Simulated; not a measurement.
# Re2Ge2Si2, revPBE: a self-consistent calculation at fixed positions

Program: an electronic-structure code (development build), plane waves with its own PAW datasets. The cell is disordered. It was generated, and needn't be a real material.

## Input

Lengths are in Å, energies in eV and positions fractional. Keys for the starting density, mixing and convergence are left out.

```yaml
crystal:
  lattice:
    - [4.036472, 0.831918, -0.406534]
    - [0.22319, 4.523384, 0.074073]
    - [0.056884, 0.352326, 4.861855]
  atoms:
    - { symbol: Re, position: [0.191847, 0.511585, 0.385281] }
    - { symbol: Re, position: [0.364081, 0.219485, 0.903439] }
    - { symbol: Ge, position: [0.963243, 0.889086, 0.969884] }
    - { symbol: Ge, position: [0.899333, 0.100299, 0.507128] }
    - { symbol: Si, position: [0.433233, 0.953735, 0.37342] }
    - { symbol: Si, position: [0.561082, 0.679638, 0.787014] }
kpoints:
  mp_grid: { grid: [5, 4, 4], shift: [0.0, 0.5, 0.5] }
magnetization:
  spin_polarized: false
scf:
  occupations: { method: fermi_dirac }
  lower_state_search: "off"
hamiltonian:
  pseudopotentials: { kind: paw }
  xc: revpbe
basis:
  ecutwfc: 420
```

## Result

- Free energy: -31623.3704 eV per cell, -5270.5617 eV per atom (its zero depends on the PAW datasets)
- Energy extrapolated to zero smearing: -31623.3027 eV per cell
- Valence electrons: 66
- k-points at the start of the run: 40
- Spin: not polarised

Electrons near each atom are the smooth valence density's integral over a sphere (radii in Å: Re 1.40, Ge 1.40, Si 1.40). The spheres may overlap, only waves up to 11 Å⁻¹ are summed, and the values aren't ionic charges.

| Atom | Electrons |
|---|---|
| Re 1 | 13.88 |
| Re 2 | 13.97 |
| Ge 3 | 13.64 |
| Ge 4 | 13.55 |
| Si 5 | 4.29 |
| Si 6 | 3.92 |

Long-wave Fourier components of the smooth valence density, as its integral over the cell times exp(-iG·r), in electrons:

| h k l | d, Å | Re | Im |
|---|---|---|---|
| 0 0 1 | 4.832 | -0.49 | 2.29 |
| 0 1 0 | 4.362 | 10.2 | -6.91 |
| 1 0 0 | 3.994 | 12.9 | -8.79 |
| 0 1 1 | 3.432 | 10.5 | 12.0 |
| 1 1 0 | 3.411 | 4.74 | 19.4 |
| 1 0 -1 | 3.237 | -1.89 | 1.18 |
| 0 1 -1 | 3.074 | 2.85 | -2.39 |
| 1 0 1 | 2.941 | -7.51 | -5.51 |
| 1 1 1 | 2.791 | -5.41 | 4.83 |
| 1 1 -1 | 2.782 | -8.67 | 5.48 |
| 1 -1 0 | 2.630 | 11.8 | 5.64 |
| 1 -1 -1 | 2.449 | 3.93 | -26.6 |
| 0 0 2 | 2.416 | 18.9 | 15.1 |
| 0 1 2 | 2.220 | 14.0 | -4.43 |

This state isn't known to be the ground state.
